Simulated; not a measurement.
# IrRb2F6Cl, PBE: a self-consistent calculation at fixed positions

Program: an electronic-structure code (development build), plane waves with its own PAW datasets. The cell is a crystal's, with a point defect. It was generated, and needn't be a real material.

## Input

Lengths are in Å, energies in eV and positions fractional. Keys for the starting density, mixing and convergence are left out.

```yaml
crystal:
  lattice:
    - [3.138212, 5.378105, 0.033108]
    - [-3.067483, 5.33727, 0.023483]
    - [0.007727, 0.026228, 5.13343]
  atoms:
    - { symbol: Ir, position: [0.98608, 0.006255, 0.489407] }
    - { symbol: Rb, position: [0.672871, 0.65616, 0.230788] }
    - { symbol: Rb, position: [0.320472, 0.33684, 0.815921] }
    - { symbol: F, position: [0.164925, 0.142134, 0.255001] }
    - { symbol: F, position: [0.677808, 0.159623, 0.280483] }
    - { symbol: F, position: [0.151936, 0.689162, 0.278652] }
    - { symbol: F, position: [0.300117, 0.847259, 0.706592] }
    - { symbol: F, position: [0.821057, 0.854037, 0.708396] }
    - { symbol: F, position: [0.847812, 0.300241, 0.71592] }
    - { symbol: Cl, position: [0.012848, 0.114248, 0.953167] }
kpoints:
  mp_grid: { grid: [4, 4, 4], shift: [0.5, 0.5, 0.5] }
magnetization:
  spin_polarized: false
scf:
  occupations: { method: fermi_dirac }
  lower_state_search: "off"
hamiltonian:
  pseudopotentials: { kind: paw }
  xc: pbe
basis:
  ecutwfc: 420
```

## Result

- Free energy: -24395.8551 eV per cell, -2439.5855 eV per atom (its zero depends on the PAW datasets)
- Energy extrapolated to zero smearing: -24395.8548 eV per cell
- Valence electrons: 84
- k-points at the start of the run: 32
- Spin: not polarised

Electrons near each atom are the smooth valence density's integral over a sphere (radii in Å: Ir 1.40, Rb 1.40, F 0.96, Cl 1.28). The spheres may overlap, only waves up to 11 Å⁻¹ are summed, and the values aren't ionic charges.

| Atom | Electrons |
|---|---|
| Ir 1 | 16.31 |
| Rb 2 | 7.45 |
| Rb 3 | 7.46 |
| F 4 | 6.72 |
| F 5 | 6.70 |
| F 6 | 6.68 |
| F 7 | 6.72 |
| F 8 | 6.68 |
| F 9 | 6.87 |
| Cl 10 | 6.93 |

Long-wave Fourier components of the smooth valence density, as its integral over the cell times exp(-iG·r), in electrons:

| h k l | d, Å | Re | Im |
|---|---|---|---|
| 1 0 0 | 5.401 | 22.1 | 0.52 |
| 1 1 0 | 5.357 | 20.4 | -3.06 |
| 0 1 0 | 5.339 | 21.8 | -4.34 |
| 0 0 1 | 5.133 | -12.4 | -0.32 |
| 1 0 1 | 3.735 | -9.35 | -2.51 |
| 1 1 1 | 3.726 | -11.4 | -3.16 |
| 1 0 -1 | 3.706 | -9.69 | -4.52 |
| 0 1 1 | 3.705 | -10.6 | -3.86 |
| 0 1 -1 | 3.696 | -12.7 | -5.92 |
| 1 1 -1 | 3.687 | -13.1 | -3.08 |
| 2 1 0 | 3.113 | 10.1 | -2.81 |
| 1 -1 0 | 3.103 | 10.9 | 3.15 |
| 1 2 0 | 3.078 | 8.49 | -3.91 |
| 2 0 0 | 2.700 | -9.17 | -0.63 |

This state isn't known to be the ground state.
